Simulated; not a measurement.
# O8Nb2P2, PBE: a self-consistent calculation at fixed positions

Program: an electronic-structure code (development build), plane waves with its own PAW datasets. The cell is a known structure type with other elements put in, then strained and with its atoms displaced. It was generated, and needn't be a real material.

## Input

Lengths are in Å, energies in eV and positions fractional. Keys for the starting density, mixing and convergence are left out.

```yaml
crystal:
  lattice:
    - [2.790668, 4.08421, 0.108818]
    - [2.653552, -3.991934, -0.211996]
    - [0.123948, -0.25936, -6.636621]
  atoms:
    - { symbol: O, position: [0.240228, 0.771629, 0.959492] }
    - { symbol: O, position: [0.766755, 0.215923, 0.457131] }
    - { symbol: O, position: [0.765122, 0.21996, 0.061993] }
    - { symbol: O, position: [0.230795, 0.746319, 0.539733] }
    - { symbol: Nb, position: [0.96855, 0.010889, 0.992856] }
    - { symbol: Nb, position: [0.044664, 0.025295, 0.49826] }
    - { symbol: O, position: [0.72331, 0.754858, 0.745647] }
    - { symbol: O, position: [0.268068, 0.23186, 0.249565] }
    - { symbol: O, position: [0.761412, 0.750571, 0.259395] }
    - { symbol: O, position: [0.198442, 0.274989, 0.739704] }
    - { symbol: P, position: [0.351591, 0.665821, 0.762175] }
    - { symbol: P, position: [0.656135, 0.32572, 0.226808] }
kpoints:
  mp_grid: { grid: [4, 4, 3], shift: [0.0, 0.0, 0.5] }
magnetization:
  spin_polarized: false
scf:
  occupations: { method: fermi_dirac }
  lower_state_search: "off"
hamiltonian:
  pseudopotentials: { kind: paw }
  xc: pbe
basis:
  ecutwfc: 420
```

## Result

- Free energy: -15154.7081 eV per cell, -1262.8923 eV per atom (its zero depends on the PAW datasets)
- Energy extrapolated to zero smearing: -15154.5627 eV per cell
- Valence electrons: 84
- k-points at the start of the run: 26
- Spin: not polarised

Electrons near each atom are the smooth valence density's integral over a sphere (radii in Å: O 0.95, Nb 1.40, P 1.39). The spheres may overlap, only waves up to 11 Å⁻¹ are summed, and the values aren't ionic charges.

| Atom | Electrons |
|---|---|
| O 1 | 5.78 |
| O 2 | 5.81 |
| O 3 | 6.16 |
| O 4 | 5.88 |
| Nb 5 | 12.01 |
| Nb 6 | 12.02 |
| O 7 | 5.73 |
| O 8 | 5.74 |
| O 9 | 5.65 |
| O 10 | 5.82 |
| P 11 | 7.15 |
| P 12 | 7.27 |

Long-wave Fourier components of the smooth valence density, as its integral over the cell times exp(-iG·r), in electrons:

| h k l | d, Å | Re | Im |
|---|---|---|---|
| 0 0 1 | 6.617 | -0.26 | -0.51 |
| 1 0 0 | 4.585 | 17.5 | -0.41 |
| 0 1 0 | 4.434 | 18.2 | -1.81 |
| 1 -1 0 | 4.027 | 14.5 | 4.75 |
| 0 1 1 | 3.820 | -9.17 | -0.89 |
| 1 0 -1 | 3.790 | -9.76 | 2.55 |
| 1 0 1 | 3.748 | 8.54 | 4.70 |
| 1 -1 -1 | 3.568 | 6.28 | 1.56 |
| 0 1 -1 | 3.560 | 9.62 | 2.08 |
| 1 -1 1 | 3.324 | -7.29 | 2.40 |
| 0 0 2 | 3.309 | 8.06 | -0.61 |
| 0 1 2 | 2.754 | 13.0 | 0.51 |
| 1 1 0 | 2.719 | 13.9 | -1.71 |
| 1 0 -2 | 2.698 | 13.3 | -1.85 |

This state isn't known to be the ground state.
